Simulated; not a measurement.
# VF4, HSE06: a self-consistent calculation at fixed positions

Program: an electronic-structure code (development build), plane waves with its own PAW datasets. The cell is a known structure type with other elements put in, at an estimated volume. It was generated, and needn't be a real material.

## Input

Lengths are in Å, energies in eV and positions fractional. Keys for the starting density, mixing and convergence are left out.

```yaml
crystal:
  lattice:
    - [0.0, 3.78048199, 0.0]
    - [3.78048199, 0.0, 0.0]
    - [1.89024099, 1.89024099, -3.70113852]
  atoms:
    - { symbol: V, position: [0.0, 0.0, 0.0], spin: 2.0 }
    - { symbol: F, position: [0.237, 0.237, 0.526] }
    - { symbol: F, position: [0.763, 0.763, 0.474] }
    - { symbol: F, position: [0.5, 0.0, 0.0] }
    - { symbol: F, position: [0.0, 0.5, 0.0] }
kpoints:
  mp_grid: { grid: [2, 2, 2], shift: [0, 0, 0] }
magnetization:
  spin_polarized: true
scf:
  occupations: { method: methfessel_paxton, width: 0.0163 }
hamiltonian:
  pseudopotentials: { kind: paw }
  xc: hse06
basis:
  ecutwfc: 420
```

## Result

The hybrid ran on the mesh above. Its free energy and density were then corrected to a 5×5×5 mesh, by adding the change that a PBE run showed between the two meshes.

- Free energy: -6146.8890 eV per cell, -1229.3778 eV per atom (its zero depends on the PAW datasets)
- Valence electrons: 41
- k-points at the start of the run: 4
- Spin: collinear
- Total spin moment of the cell: about 1.0 μB

Electrons near each atom are the smooth valence density's integral over a sphere (radii in Å: V 1.40, F 0.96). The spheres may overlap, only waves up to 11 Å⁻¹ are summed, and the values aren't ionic charges. The spin moments are the program's own, from other spheres that don't overlap.

| Atom | Electrons | Spin moment, μB |
|---|---|---|
| V 1 | 13.84 | 0.77 |
| F 2 | 6.75 | -0.04 |
| F 3 | 6.75 | -0.04 |
| F 4 | 6.82 | 0.03 |
| F 5 | 6.82 | 0.03 |

Long-wave Fourier components of the smooth valence density, as its integral over the cell times exp(-iG·r), in electrons:

| h k l | d, Å | Re | Im |
|---|---|---|---|
| 0 0 1 | 3.701 | 9.23 | 0.00 |
| 0 1 0 | 3.367 | 9.54 | 0.00 |
| 0 1 1 | 3.367 | 9.54 | 0.00 |
| 1 0 0 | 3.367 | 9.54 | 0.00 |
| 1 0 1 | 3.367 | 9.54 | 0.00 |
| 1 1 1 | 2.673 | 7.32 | 0.00 |
| 1 -1 0 | 2.673 | 7.32 | 0.00 |
| 1 1 0 | 2.167 | -11.1 | 0.00 |
| 1 1 2 | 2.167 | -11.1 | 0.00 |
| 1 -1 1 | 2.167 | -11.1 | 0.00 |
| 1 -1 -1 | 2.167 | -11.1 | 0.00 |
| 0 1 2 | 2.066 | 3.75 | 0.00 |
| 0 1 -1 | 2.066 | 3.75 | 0.00 |
| 1 0 2 | 2.066 | 3.75 | 0.00 |

This state isn't known to be the ground state. A hybrid can settle in a wrong state on a partly filled d or f shell, so these values are doubtful.
